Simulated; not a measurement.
# Th2Zn4, a composed functional: a self-consistent calculation at fixed positions

Program: an electronic-structure code (development build), plane waves with its own PAW datasets. The cell is a known structure type with other elements put in, then strained and with its atoms displaced. It was generated, and needn't be a real material.

## Input

Lengths are in Å, energies in eV and positions fractional. Keys for the starting density, mixing and convergence are left out.

```yaml
crystal:
  lattice:
    - [-0.079637, 4.185167, 4.131007]
    - [4.012717, 0.054623, 3.996747]
    - [4.124306, 4.162496, -0.056966]
  atoms:
    - { symbol: Th, position: [0.012711, 0.964557, 0.029446] }
    - { symbol: Th, position: [0.290124, 0.261606, 0.185242] }
    - { symbol: Zn, position: [0.590649, 0.607518, 0.602767] }
    - { symbol: Zn, position: [0.128435, 0.665733, 0.588416] }
    - { symbol: Zn, position: [0.62413, 0.69272, 0.095611] }
    - { symbol: Zn, position: [0.569872, 0.057711, 0.651485] }
kpoints:
  mp_grid: { grid: [4, 4, 4], shift: [0.5, 0.0, 0.5] }
magnetization:
  spin_polarized: false
scf:
  occupations: { method: fermi_dirac }
  lower_state_search: "off"
hamiltonian:
  pseudopotentials: { kind: paw }
  xc: { exchange: b88, correlation: lyp }
basis:
  ecutwfc: 420
```

## Result

- Free energy: -39845.0864 eV per cell, -6640.8477 eV per atom (its zero depends on the PAW datasets)
- Energy extrapolated to zero smearing: -39844.9991 eV per cell
- Valence electrons: 72
- k-points at the start of the run: 32
- Spin: not polarised

Electrons near each atom are the smooth valence density's integral over a sphere (radii in Å: Th 1.40, Zn 1.40). The spheres may overlap, only waves up to 11 Å⁻¹ are summed, and the values aren't ionic charges.

| Atom | Electrons |
|---|---|
| Th 1 | 8.58 |
| Th 2 | 8.58 |
| Zn 3 | 11.27 |
| Zn 4 | 11.23 |
| Zn 5 | 11.34 |
| Zn 6 | 11.30 |

Long-wave Fourier components of the smooth valence density, as the integral over the cell of the density times exp(-iG·r), in electrons:

| h k l | d, Å | Re | Im |
|---|---|---|---|
| 1 0 0 | 4.843 | -12.7 | 1.91 |
| 0 0 1 | 4.808 | -4.17 | 5.98 |
| 1 1 1 | 4.718 | -8.27 | -5.65 |
| 0 1 0 | 4.636 | -0.72 | 15.6 |
| 1 0 1 | 4.146 | 1.14 | -2.33 |
| 0 1 1 | 4.105 | 2.38 | -2.15 |
| 1 1 0 | 4.088 | -4.72 | 1.20 |
| 1 0 -1 | 2.967 | 5.77 | 6.49 |
| 2 1 1 | 2.939 | 5.20 | -0.88 |
| 1 1 2 | 2.929 | 7.13 | 1.63 |
| 1 -1 0 | 2.905 | 6.13 | 1.28 |
| 0 1 -1 | 2.884 | 8.08 | -4.12 |
| 1 2 1 | 2.831 | 9.61 | -18.3 |
| 2 0 1 | 2.513 | 6.09 | 16.3 |

This state isn't known to be the ground state.
